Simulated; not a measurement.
# TiC, a composed functional: a self-consistent calculation at fixed positions

Program: an electronic-structure code (development build), plane waves with its own PAW datasets. The cell is a known structure type with other elements put in, at an estimated volume. It was generated, and needn't be a real material.

## Input

Lengths are in Å, energies in eV and positions fractional. Keys for the starting density, mixing and convergence are left out.

```yaml
crystal:
  lattice:
    - [0.0, 2.17326, 2.17326]
    - [2.17326, 0.0, 2.17326]
    - [2.17326, 2.17326, 0.0]
  atoms:
    - { symbol: Ti, position: [0.0, 0.0, 0.0], spin: 1.0 }
    - { symbol: C, position: [0.5, 0.5, 0.5], spin: 0.0 }
kpoints:
  mp_grid: { grid: [4, 4, 4], shift: [0, 0, 0] }
magnetization:
  spin_polarized: true
scf:
  occupations: { method: fermi_dirac }
hamiltonian:
  pseudopotentials: { kind: paw }
  xc:
    exchange: pbe
    correlation: pbe
    exx: [{ coeff: 0.398, omega: 0.999 }, { coeff: 0.045 }]
basis:
  ecutwfc: 420
```

## Result

The hybrid ran on the mesh above. Its free energy and density were then corrected to a 7×7×7 mesh, by adding the change that a PBE run showed between the two meshes.

- Free energy: -2752.0595 eV per cell, -1376.0297 eV per atom (its zero depends on the PAW datasets)
- Valence electrons: 16
- k-points at the start of the run: 8
- Spin: collinear, with every site's spin moment under 0.01 μB

Electrons near each atom are the smooth valence density's integral over a sphere (radii in Å: Ti 1.40, C 1.06). The spheres may overlap, only waves up to 11 Å⁻¹ are summed, and the values aren't ionic charges.

| Atom | Electrons |
|---|---|
| Ti 1 | 11.44 |
| C 2 | 3.93 |

Long-wave Fourier components of the smooth valence density, as its integral over the cell times exp(-iG·r), in electrons:

| h k l | d, Å | Re | Im |
|---|---|---|---|
| 0 0 1 | 2.510 | 4.24 | 0.00 |
| 0 1 0 | 2.510 | 4.24 | 0.00 |
| 1 0 0 | 2.510 | 4.24 | 0.00 |
| 1 1 1 | 2.510 | 4.24 | 0.00 |
| 0 1 1 | 2.173 | 6.73 | 0.00 |
| 1 0 1 | 2.173 | 6.73 | 0.00 |
| 1 1 0 | 2.173 | 6.73 | 0.00 |
| 0 1 -1 | 1.537 | 3.57 | 0.00 |
| 1 0 -1 | 1.537 | 3.57 | 0.00 |
| 1 1 2 | 1.537 | 3.57 | 0.00 |
| 1 2 1 | 1.537 | 3.57 | 0.00 |
| 1 -1 0 | 1.537 | 3.57 | 0.00 |
| 2 1 1 | 1.537 | 3.57 | 0.00 |
| 1 1 -1 | 1.310 | 1.97 | 0.00 |

This state isn't known to be the ground state.
